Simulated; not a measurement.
# F6KRb2Bi, r2SCAN: a self-consistent calculation at fixed positions

Program: an electronic-structure code (development build), plane waves with its own PAW datasets. The cell is a slab in vacuum. It was generated, and needn't be a real material.

## Input

Lengths are in Å, energies in eV and positions fractional. Keys for the starting density, mixing and convergence are left out.

```yaml
crystal:
  lattice:
    - [6.874062, 0.0, 0.0]
    - [3.864055, -5.516564, 0.0]
    - [0.0, 0.0, 15.292596]
  atoms:
    - { symbol: F, position: [0.44306, 0.494999, 0.228605] }
    - { symbol: F, position: [0.268063, 0.835432, 0.037402] }
    - { symbol: F, position: [0.805813, 0.799468, 0.036969] }
    - { symbol: F, position: [0.966963, 0.506022, 0.221561] }
    - { symbol: F, position: [0.817421, 0.280081, 0.042573] }
    - { symbol: F, position: [0.425442, 0.020139, 0.228907] }
    - { symbol: K, position: [0.62888, 0.664048, 0.132087] }
    - { symbol: Rb, position: [0.30113, 0.33181, 0.046325] }
    - { symbol: Rb, position: [0.940788, 0.009064, 0.226573] }
    - { symbol: Bi, position: [0.2926, 0.36051, 0.316461] }
kpoints:
  mp_grid: { grid: [3, 3, 1], shift: [0.5, 0.5, 0.0] }
magnetization:
  spin_polarized: false
scf:
  occupations: { method: fermi_dirac }
  lower_state_search: "off"
hamiltonian:
  pseudopotentials: { kind: paw }
  xc: r2scan
basis:
  ecutwfc: 500
```

## Result

- Free energy: -25369.6200 eV per cell, -2536.9620 eV per atom (its zero depends on the PAW datasets)
- Energy extrapolated to zero smearing: -25369.4384 eV per cell
- Valence electrons: 84
- k-points at the start of the run: 5
- Spin: not polarised

Electrons near each atom are the smooth valence density's integral over a sphere (radii in Å: F 0.96, K 1.40, Rb 1.40, Bi 1.40). The spheres may overlap, only waves up to 11 Å⁻¹ are summed, and the values aren't ionic charges.

| Atom | Electrons |
|---|---|
| F 1 | 6.66 |
| F 2 | 6.55 |
| F 3 | 6.60 |
| F 4 | 6.65 |
| F 5 | 6.56 |
| F 6 | 6.64 |
| K 7 | 7.96 |
| Rb 8 | 7.42 |
| Rb 9 | 7.42 |
| Bi 10 | 12.54 |

Long-wave Fourier components of the smooth valence density, as its integral over the cell times exp(-iG·r), in electrons:

| h k l | d, Å | Re | Im |
|---|---|---|---|
| 0 0 1 | 15.293 | 33.5 | -56.2 |
| 0 0 2 | 7.646 | -11.6 | -20.5 |
| 1 1 0 | 6.034 | -8.18 | 5.45 |
| 1 0 0 | 5.630 | -5.26 | -8.07 |
| 1 1 1 | 5.613 | 7.70 | 0.33 |
| 1 1 -1 | 5.613 | -3.14 | -15.2 |
| 0 1 0 | 5.517 | -10.2 | -4.05 |
| 1 0 1 | 5.284 | -7.52 | 12.9 |
| 1 0 -1 | 5.284 | 8.70 | 1.95 |
| 0 1 1 | 5.189 | -3.87 | 16.9 |
| 0 1 -1 | 5.189 | 6.53 | -1.91 |
| 0 0 3 | 5.098 | 13.1 | 4.63 |
| 1 1 2 | 4.737 | -6.39 | -8.59 |
| 1 1 -2 | 4.737 | 18.4 | -3.00 |

This state isn't known to be the ground state.
